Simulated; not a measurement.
# S2Au3Cs, revPBE: a self-consistent calculation at fixed positions

Program: an electronic-structure code (development build), plane waves with its own PAW datasets. The cell is strained, with displaced atoms. It was generated, and needn't be a real material.

## Input

Lengths are in Å, energies in eV and positions fractional. Keys for the starting density, mixing and convergence are left out.

```yaml
crystal:
  lattice:
    - [5.934438, -0.098532, 0.071057]
    - [-3.05255, 5.303298, 0.043299]
    - [0.058296, 0.074675, 5.24968]
  atoms:
    - { symbol: S, position: [0.657812, 0.340437, 0.291217] }
    - { symbol: S, position: [0.335565, 0.67214, 0.712794] }
    - { symbol: Au, position: [0.517855, 0.00391, 0.003209] }
    - { symbol: Au, position: [0.97644, 0.478483, 0.0124] }
    - { symbol: Au, position: [0.501571, 0.510876, 0.989434] }
    - { symbol: Cs, position: [0.008831, 0.018088, 0.501346] }
kpoints:
  mp_grid: { grid: [4, 4, 4], shift: [0.0, 0.0, 0.0] }
magnetization:
  spin_polarized: false
scf:
  occupations: { method: fermi_dirac }
  lower_state_search: "off"
hamiltonian:
  pseudopotentials: { kind: paw }
  xc: revpbe
basis:
  ecutwfc: 420
```

## Result

- Free energy: -46967.4399 eV per cell, -7827.9066 eV per atom (its zero depends on the PAW datasets)
- Energy extrapolated to zero smearing: -46967.4398 eV per cell
- Valence electrons: 78
- k-points at the start of the run: 36
- Spin: not polarised

Electrons near each atom are the smooth valence density's integral over a sphere (radii in Å: S 1.32, Au 1.40, Cs 1.40). The spheres may overlap, only waves up to 11 Å⁻¹ are summed, and the values aren't ionic charges.

| Atom | Electrons |
|---|---|
| S 1 | 5.72 |
| S 2 | 5.59 |
| Au 3 | 17.95 |
| Au 4 | 18.12 |
| Au 5 | 18.03 |
| Cs 6 | 6.71 |

Long-wave Fourier components of the smooth valence density, as the integral over the cell of the density times exp(-iG·r), in electrons:

| h k l | d, Å | Re | Im |
|---|---|---|---|
| 0 1 0 | 5.250 | -14.5 | -1.96 |
| 0 0 1 | 5.247 | 39.7 | -0.43 |
| 1 -1 0 | 5.239 | -14.3 | 2.24 |
| 1 0 0 | 5.092 | -14.9 | 3.85 |
| 0 1 1 | 3.768 | -23.1 | -0.60 |
| 1 0 1 | 3.720 | -11.2 | 2.33 |
| 1 -1 1 | 3.719 | -23.1 | 3.63 |
| 1 -1 -1 | 3.696 | -11.1 | -0.21 |
| 0 1 -1 | 3.657 | -10.7 | -0.86 |
| 1 0 -1 | 3.592 | -22.3 | 5.32 |
| 1 -2 0 | 3.059 | -3.54 | -1.15 |
| 1 1 0 | 2.971 | -3.16 | -3.16 |
| 2 -1 0 | 2.965 | -3.75 | -4.31 |
| 1 -2 -1 | 2.659 | -13.9 | -1.15 |

This state isn't known to be the ground state.
